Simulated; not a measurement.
# Ru2Pr2Ga2, PBE: a self-consistent calculation at fixed positions

Program: an electronic-structure code (development build), plane waves with its own PAW datasets. The cell is a known structure type with other elements put in, then strained and with its atoms displaced. It was generated, and needn't be a real material.

## Input

Lengths are in Å, energies in eV and positions fractional. Keys for the starting density, mixing and convergence are left out.

```yaml
crystal:
  lattice:
    - [4.231598, -0.048725, -0.219144]
    - [-0.048725, 4.285213, 0.057139]
    - [-0.359664, 0.093778, 7.031002]
  atoms:
    - { symbol: Ru, position: [0.760153, 0.240241, 4.3e-05] }
    - { symbol: Ru, position: [0.251701, 0.748604, 0.006949] }
    - { symbol: Pr, position: [0.248523, 0.232708, 0.667637] }
    - { symbol: Pr, position: [0.727363, 0.742343, 0.33061] }
    - { symbol: Ga, position: [0.256473, 0.277336, 0.173094] }
    - { symbol: Ga, position: [0.75245, 0.763532, 0.823364] }
kpoints:
  mp_grid: { grid: [4, 4, 3], shift: [0.5, 0.0, 0.5] }
magnetization:
  spin_polarized: false
scf:
  occupations: { method: fermi_dirac, width: 0.0114 }
  lower_state_search: "off"
hamiltonian:
  pseudopotentials: { kind: paw }
  xc: pbe
basis:
  ecutwfc: 420
```

## Result

- Free energy: -33192.9859 eV per cell, -5532.1643 eV per atom (its zero depends on the PAW datasets)
- Energy extrapolated to zero smearing: -33192.9787 eV per cell
- Valence electrons: 84
- k-points at the start of the run: 24
- Spin: not polarised

Electrons near each atom are the smooth valence density's integral over a sphere (radii in Å: Ru 1.40, Pr 1.40, Ga 1.40). The spheres may overlap, only waves up to 11 Å⁻¹ are summed, and the values aren't ionic charges.

| Atom | Electrons |
|---|---|
| Ru 1 | 15.32 |
| Ru 2 | 15.35 |
| Pr 3 | 10.42 |
| Pr 4 | 10.43 |
| Ga 5 | 12.66 |
| Ga 6 | 12.54 |

Long-wave Fourier components of the smooth valence density, as its integral over the cell times exp(-iG·r), in electrons:

| h k l | d, Å | Re | Im |
|---|---|---|---|
| 0 0 1 | 7.001 | 29.4 | -0.58 |
| 0 1 0 | 4.283 | 0.24 | 0.19 |
| 1 0 0 | 4.214 | -0.75 | -0.09 |
| 1 0 -1 | 3.786 | 6.86 | -1.61 |
| 0 1 1 | 3.695 | -4.84 | 3.22 |
| 0 1 -1 | 3.614 | 4.87 | -3.36 |
| 0 0 2 | 3.501 | 3.11 | -1.31 |
| 1 0 1 | 3.458 | -5.37 | 1.29 |
| 1 -1 0 | 3.036 | 9.99 | 3.25 |
| 1 1 0 | 2.973 | -9.51 | 1.13 |
| 1 -1 -1 | 2.883 | -17.0 | 1.69 |
| 1 0 -2 | 2.839 | 24.7 | -0.13 |
| 1 1 -1 | 2.792 | 14.5 | 2.58 |
| 0 1 2 | 2.744 | -20.5 | 0.67 |

This state isn't known to be the ground state.
